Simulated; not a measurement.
# Ir4, PBE: a self-consistent calculation at fixed positions

Program: an electronic-structure code (development build), plane waves with its own PAW datasets. The cell is strained, with displaced atoms. It was generated, and needn't be a real material.

## Input

Lengths are in Å, energies in eV and positions fractional. Keys for the starting density, mixing and convergence are left out.

```yaml
crystal:
  lattice:
    - [-1.936668, 0.000293, 1.928171]
    - [1.930506, -3.856345, 1.921423]
    - [1.922333, 3.848758, 1.914421]
  atoms:
    - { symbol: Ir, position: [0.962539, 0.015004, 0.009057], spin: 1, spin_axis: [1.0, 0.0, 0.0] }
    - { symbol: Ir, position: [0.950911, 0.505179, 0.518468], spin: 1, spin_axis: [1.0, 0.0, 0.0] }
    - { symbol: Ir, position: [0.484769, 0.988827, 0.475138], spin: 1, spin_axis: [1.0, 0.0, 0.0] }
    - { symbol: Ir, position: [0.45155, 0.516195, 0.991414], spin: 1, spin_axis: [1.0, 0.0, 0.0] }
kpoints:
  mp_grid: { grid: [7, 4, 4], shift: [0.0, 0.0, 0.5] }
magnetization:
  noncollinear: true
  spin_orbit: false
  spin_spiral: { q: [0.0, 0.0, 0.0] }
scf:
  occupations: { method: fermi_dirac, width: 0.0391 }
hamiltonian:
  pseudopotentials: { kind: paw }
  xc: pbe
basis:
  ecutwfc: 420
```

## Result

- Free energy: -47741.0229 eV per cell, -11935.2557 eV per atom (its zero depends on the PAW datasets)
- Energy extrapolated to zero smearing: -47741.0138 eV per cell
- Valence electrons: 68
- k-points at the start of the run: 56
- Spin: spinor wavefunctions, with every site's spin moment under 0.01 μB

Electrons near each atom are the smooth valence density's integral over a sphere (radii in Å: Ir 1.40). The spheres may overlap, only waves up to 11 Å⁻¹ are summed, and the values aren't ionic charges.

| Atom | Electrons |
|---|---|
| Ir 1 | 16.20 |
| Ir 2 | 16.21 |
| Ir 3 | 16.21 |
| Ir 4 | 16.23 |

Long-wave Fourier components of the smooth valence density, as its integral over the cell times exp(-iG·r), in electrons:

| h k l | d, Å | Re | Im |
|---|---|---|---|
| 0 1 0 | 4.448 | -0.01 | 1.44 |
| 0 0 1 | 4.436 | 0.21 | -0.56 |
| 0 1 -1 | 3.853 | 0.14 | 3.48 |
| 1 0 0 | 2.733 | -0.22 | 1.28 |
| 0 1 1 | 2.718 | 0.04 | -4.26 |
| 1 -1 0 | 2.332 | -0.56 | 2.63 |
| 1 0 -1 | 2.330 | 0.55 | -3.17 |
| 0 2 -1 | 2.325 | -0.29 | -3.06 |
| 1 1 0 | 2.325 | 0.16 | -0.70 |
| 1 0 1 | 2.323 | 0.25 | -0.83 |
| 0 1 -2 | 2.320 | 0.09 | -1.52 |
| 1 -1 1 | 2.229 | 25.9 | 7.58 |
| 1 1 -1 | 2.229 | 26.4 | 5.00 |
| 0 2 0 | 2.224 | 26.7 | -2.13 |

This state isn't known to be the ground state.
